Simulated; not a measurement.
# MgO2H2Sn2Zr2Pd2, r2SCAN: a self-consistent calculation at fixed positions

Program: an electronic-structure code (development build), plane waves with its own PAW datasets. The cell is a stack of two films. It was generated, and needn't be a real material.

## Input

Lengths are in Å, energies in eV and positions fractional. Keys for the starting density, mixing and convergence are left out.

```yaml
crystal:
  lattice:
    - [3.813025, -0.028186, -0.009796]
    - [-1.930923, 3.281536, -0.003138]
    - [-0.035502, -0.033628, 13.61351]
  atoms:
    - { symbol: Mg, position: [0.032168, 0.093646, 0.214475] }
    - { symbol: O, position: [0.366499, 0.753705, 0.168237] }
    - { symbol: O, position: [0.712768, 0.415702, 0.022376] }
    - { symbol: H, position: [0.413174, 0.738224, 0.113484] }
    - { symbol: H, position: [0.666599, 0.448744, 0.080323] }
    - { symbol: Sn, position: [0.133057, 0.869479, 0.550422] }
    - { symbol: Sn, position: [0.817712, 0.212765, 0.903416] }
    - { symbol: Zr, position: [0.809047, 0.202164, 0.371166] }
    - { symbol: Zr, position: [0.451749, 0.526645, 0.727395] }
    - { symbol: Pd, position: [0.477885, 0.522339, 0.457236] }
    - { symbol: Pd, position: [0.127854, 0.843873, 0.812231] }
kpoints:
  mp_grid: { grid: [6, 6, 2], shift: [0.0, 0.0, 0.5] }
magnetization:
  spin_polarized: false
scf:
  occupations: { method: gaussian, width: 0.0622 }
  lower_state_search: "off"
hamiltonian:
  pseudopotentials: { kind: paw }
  xc: r2scan
basis:
  ecutwfc: 500
```

## Result

- Free energy: -37529.2697 eV per cell, -3411.7518 eV per atom (its zero depends on the PAW datasets)
- Energy extrapolated to zero smearing: -37529.2646 eV per cell
- Valence electrons: 112
- k-points at the start of the run: 36
- Spin: not polarised

Electrons near each atom are the smooth valence density's integral over a sphere (radii in Å: Mg 1.40, O 0.95, H 0.66, Sn 1.40, Zr 1.40, Pd 1.40). The spheres may overlap, only waves up to 11 Å⁻¹ are summed, and the values aren't ionic charges.

| Atom | Electrons |
|---|---|
| Mg 1 | 9.08 |
| O 2 | 6.04 |
| O 3 | 6.05 |
| H 4 | 1.73 |
| H 5 | 1.48 |
| Sn 6 | 12.53 |
| Sn 7 | 12.68 |
| Zr 8 | 10.35 |
| Zr 9 | 10.24 |
| Pd 10 | 18.01 |
| Pd 11 | 18.08 |

Long-wave Fourier components of the smooth valence density, as its integral over the cell times exp(-iG·r), in electrons:

| h k l | d, Å | Re | Im |
|---|---|---|---|
| 0 0 1 | 13.613 | -9.10 | 10.0 |
| 0 0 2 | 6.807 | 1.36 | 19.7 |
| 0 0 3 | 4.538 | -28.6 | -7.47 |
| 0 0 4 | 3.403 | 6.62 | 5.28 |
| 1 -1 0 | 3.315 | 4.13 | -3.96 |
| 1 0 0 | 3.272 | 4.06 | -5.45 |
| 0 1 0 | 3.267 | -0.40 | 3.71 |
| 1 -1 -1 | 3.222 | -32.9 | 2.70 |
| 1 -1 1 | 3.219 | 0.11 | -4.68 |
| 1 0 -1 | 3.186 | 2.35 | 5.85 |
| 0 1 -1 | 3.180 | 18.1 | -6.92 |
| 1 0 1 | 3.176 | 17.3 | 13.2 |
| 0 1 1 | 3.173 | -4.66 | -7.25 |
| 1 -1 -2 | 2.982 | 1.86 | 1.64 |

This state isn't known to be the ground state.
